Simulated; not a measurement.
# ReBSc3, PBE: a self-consistent calculation at fixed positions

Program: an electronic-structure code (development build), plane waves with its own PAW datasets. The cell is a known structure type with other elements put in, at an estimated volume. It was generated, and needn't be a real material.

## Input

Lengths are in Å, energies in eV and positions fractional. Keys for the starting density, mixing and convergence are left out.

```yaml
crystal:
  lattice:
    - [4.274579, 0.0, 0.0]
    - [0.0, 4.274579, 0.0]
    - [0.0, 0.0, 4.274579]
  atoms:
    - { symbol: Re, position: [0.0, 0.0, 0.0] }
    - { symbol: B, position: [0.5, 0.5, 0.5] }
    - { symbol: Sc, position: [0.0, 0.5, 0.5] }
    - { symbol: Sc, position: [0.5, 0.0, 0.5] }
    - { symbol: Sc, position: [0.5, 0.5, 0.0] }
kpoints:
  mp_grid: { grid: [4, 4, 4], shift: [0.0, 0.0, 0.0] }
magnetization:
  spin_polarized: false
scf:
  occupations: { method: fermi_dirac }
  lower_state_search: "off"
hamiltonian:
  pseudopotentials: { kind: paw }
  xc: pbe
basis:
  ecutwfc: 420
```

## Result

- Free energy: -17428.9472 eV per cell, -3485.7894 eV per atom (its zero depends on the PAW datasets)
- Energy extrapolated to zero smearing: -17428.8658 eV per cell
- Valence electrons: 51
- k-points at the start of the run: 10
- Spin: not polarised

Electrons near each atom are the smooth valence density's integral over a sphere (radii in Å: Re 1.40, B 1.15, Sc 1.40). The spheres may overlap, only waves up to 11 Å⁻¹ are summed, and the values aren't ionic charges.

| Atom | Electrons |
|---|---|
| Re 1 | 13.50 |
| B 2 | 3.36 |
| Sc 3 | 10.06 |
| Sc 4 | 10.06 |
| Sc 5 | 10.06 |

Long-wave Fourier components of the smooth valence density, as its integral over the cell times exp(-iG·r), in electrons:

| h k l | d, Å | Re | Im |
|---|---|---|---|
| 0 0 1 | 4.275 | 0.65 | 0.00 |
| 0 1 0 | 4.275 | 0.65 | 0.00 |
| 1 0 0 | 4.275 | 0.65 | 0.00 |
| 0 1 1 | 3.023 | 3.48 | 0.00 |
| 0 1 -1 | 3.023 | 3.48 | 0.00 |
| 1 0 1 | 3.023 | 3.48 | 0.00 |
| 1 0 -1 | 3.023 | 3.48 | 0.00 |
| 1 1 0 | 3.023 | 3.48 | 0.00 |
| 1 -1 0 | 3.023 | 3.48 | 0.00 |
| 1 1 1 | 2.468 | 21.2 | 0.00 |
| 1 1 -1 | 2.468 | 21.2 | 0.00 |
| 1 -1 1 | 2.468 | 21.2 | 0.00 |
| 1 -1 -1 | 2.468 | 21.2 | 0.00 |
| 0 0 2 | 2.137 | 19.3 | 0.00 |

This state isn't known to be the ground state.
